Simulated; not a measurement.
# Re2F12Rb4, r2SCAN: a self-consistent calculation at fixed positions

Program: an electronic-structure code (development build), plane waves with its own PAW datasets. The cell is strained, with displaced atoms. It was generated, and needn't be a real material.

## Input

Lengths are in Å, energies in eV and positions fractional. Keys for the starting density, mixing and convergence are left out.

```yaml
crystal:
  lattice:
    - [2.995584, 5.197096, 0.04671]
    - [-3.046893, 5.226719, 0.170019]
    - [-0.19415, 0.197016, 9.443774]
  atoms:
    - { symbol: Re, position: [0.004435, 0.993293, 0.003805] }
    - { symbol: Re, position: [0.008534, 0.004558, 0.500269] }
    - { symbol: F, position: [0.317935, 0.853197, 0.10579] }
    - { symbol: F, position: [0.317367, 0.844862, 0.604986] }
    - { symbol: F, position: [0.836042, 0.306311, 0.116301] }
    - { symbol: F, position: [0.853307, 0.30302, 0.615471] }
    - { symbol: F, position: [0.82975, 0.850144, 0.109154] }
    - { symbol: F, position: [0.849625, 0.834626, 0.609158] }
    - { symbol: F, position: [0.159295, 0.156772, 0.403954] }
    - { symbol: F, position: [0.142203, 0.171634, 0.889349] }
    - { symbol: F, position: [0.171053, 0.693103, 0.386724] }
    - { symbol: F, position: [0.156696, 0.690514, 0.883007] }
    - { symbol: F, position: [0.675305, 0.158564, 0.389126] }
    - { symbol: F, position: [0.688772, 0.143554, 0.892469] }
    - { symbol: Rb, position: [0.342001, 0.332223, 0.153343] }
    - { symbol: Rb, position: [0.335322, 0.336877, 0.649373] }
    - { symbol: Rb, position: [0.665482, 0.673558, 0.353475] }
    - { symbol: Rb, position: [0.667242, 0.661013, 0.859159] }
kpoints:
  mp_grid: { grid: [4, 4, 2], shift: [0.5, 0.5, 0.5] }
magnetization:
  spin_polarized: false
scf:
  occupations: { method: gaussian, width: 0.0267 }
  lower_state_search: "off"
hamiltonian:
  pseudopotentials: { kind: paw }
  xc: r2scan
basis:
  ecutwfc: 500
```

## Result

- Free energy: -44601.3728 eV per cell, -2477.8540 eV per atom (its zero depends on the PAW datasets)
- Energy extrapolated to zero smearing: -44601.3587 eV per cell
- Valence electrons: 150
- k-points at the start of the run: 16
- Spin: not polarised

Electrons near each atom are the smooth valence density's integral over a sphere (radii in Å: Re 1.40, F 0.96, Rb 1.40). The spheres may overlap, only waves up to 11 Å⁻¹ are summed, and the values aren't ionic charges.

| Atom | Electrons |
|---|---|
| Re 1 | 14.29 |
| Re 2 | 14.50 |
| F 3 | 6.78 |
| F 4 | 6.80 |
| F 5 | 6.74 |
| F 6 | 6.75 |
| F 7 | 6.78 |
| F 8 | 6.75 |
| F 9 | 6.84 |
| F 10 | 6.76 |
| F 11 | 6.74 |
| F 12 | 6.74 |
| F 13 | 6.74 |
| F 14 | 6.76 |
| Rb 15 | 7.45 |
| Rb 16 | 7.45 |
| Rb 17 | 7.45 |
| Rb 18 | 7.45 |

Long-wave Fourier components of the smooth valence density, as the integral over the cell of the density times exp(-iG·r), in electrons:

| h k l | d, Å | Re | Im |
|---|---|---|---|
| 0 0 1 | 9.432 | -0.37 | -0.11 |
| 0 1 0 | 5.244 | 30.1 | -0.16 |
| 1 1 0 | 5.208 | 28.9 | -0.74 |
| 1 0 0 | 5.205 | 27.6 | -0.62 |
| 0 0 2 | 4.716 | 30.0 | -0.36 |
| 0 1 1 | 4.696 | 0.16 | -0.36 |
| 1 1 1 | 4.641 | 0.32 | 0.85 |
| 1 0 -1 | 4.585 | -0.82 | 0.10 |
| 1 0 1 | 4.530 | 0.60 | 4.66 |
| 1 1 -1 | 4.482 | -0.46 | 1.83 |
| 0 1 -1 | 4.478 | 0.07 | 1.45 |
| 0 1 2 | 3.608 | 25.8 | -0.49 |
| 1 1 2 | 3.570 | 22.5 | -3.00 |
| 1 0 -2 | 3.520 | 22.4 | -0.72 |

This state isn't known to be the ground state.
